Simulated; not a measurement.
# TiI4, r2SCAN: a self-consistent calculation at fixed positions

Program: an electronic-structure code (development build), plane waves with its own PAW datasets. The system is an isolated atom, molecule or cluster in a periodic box.

## Input

Lengths are in Å, energies in eV and positions fractional. Keys for the starting density, mixing and convergence are left out.

```yaml
crystal:
  lattice:
    - [11.5742, 0.0, 0.0]
    - [0.0, 11.72499, 0.0]
    - [0.0, 0.0, 11.022332]
  atoms:
    - { symbol: Ti, position: [0.471409027, 0.465825888, 0.425320388], spin: 1 }
    - { symbol: I, position: [0.461975085, 0.456651625, 0.67097484] }
    - { symbol: I, position: [0.408512883, 0.690692735, 0.355861913] }
    - { symbol: I, position: [0.313336953, 0.309307265, 0.332366993] }
    - { symbol: I, position: [0.686663047, 0.424906776, 0.32902516] }
kpoints:
  mp_grid: { grid: [1, 1, 1], shift: [0.0, 0.0, 0.0] }
magnetization:
  spin_polarized: true
scf:
  occupations: { method: fermi_dirac }
hamiltonian:
  pseudopotentials: { kind: paw }
  xc: r2scan
basis:
  ecutwfc: 500
```

## Result

- Free energy: -32619.6243 eV per cell, -6523.9249 eV per atom (its zero depends on the PAW datasets)
- Energy extrapolated to zero smearing: -32619.6239 eV per cell
- Valence electrons: 80
- k-points at the start of the run: 1
- Spin: collinear, with every site's spin moment under 0.01 μB

Electrons near each atom are the smooth valence density's integral over a sphere (radii in Å: Ti 1.40, I 1.40). The spheres may overlap, only waves up to 11 Å⁻¹ are summed, and the values aren't ionic charges.

| Atom | Electrons |
|---|---|
| Ti 1 | 10.42 |
| I 2 | 15.05 |
| I 3 | 15.03 |
| I 4 | 15.04 |
| I 5 | 15.04 |

Long-wave Fourier components of the smooth valence density, as its integral over the cell times exp(-iG·r), in electrons:

| h k l | d, Å | Re | Im |
|---|---|---|---|
| 0 1 0 | 11.725 | -53.3 | -14.2 |
| 1 0 0 | 11.574 | -53.4 | -14.8 |
| 0 0 1 | 11.022 | -43.6 | -32.0 |
| 1 1 0 | 8.237 | 37.1 | 3.54 |
| 1 -1 0 | 8.237 | 37.9 | -1.54 |
| 0 1 1 | 8.031 | 24.8 | 18.9 |
| 0 1 -1 | 8.031 | 34.3 | -7.58 |
| 1 0 1 | 7.982 | 26.5 | 21.4 |
| 1 0 -1 | 7.982 | 34.8 | -3.41 |
| 1 1 1 | 6.598 | -33.3 | -5.36 |
| 1 1 -1 | 6.598 | -11.5 | 0.96 |
| 1 -1 1 | 6.598 | -23.0 | -2.44 |
| 1 -1 -1 | 6.598 | -19.8 | 0.02 |
| 0 2 0 | 5.862 | 8.63 | 23.4 |

This state isn't known to be the ground state.
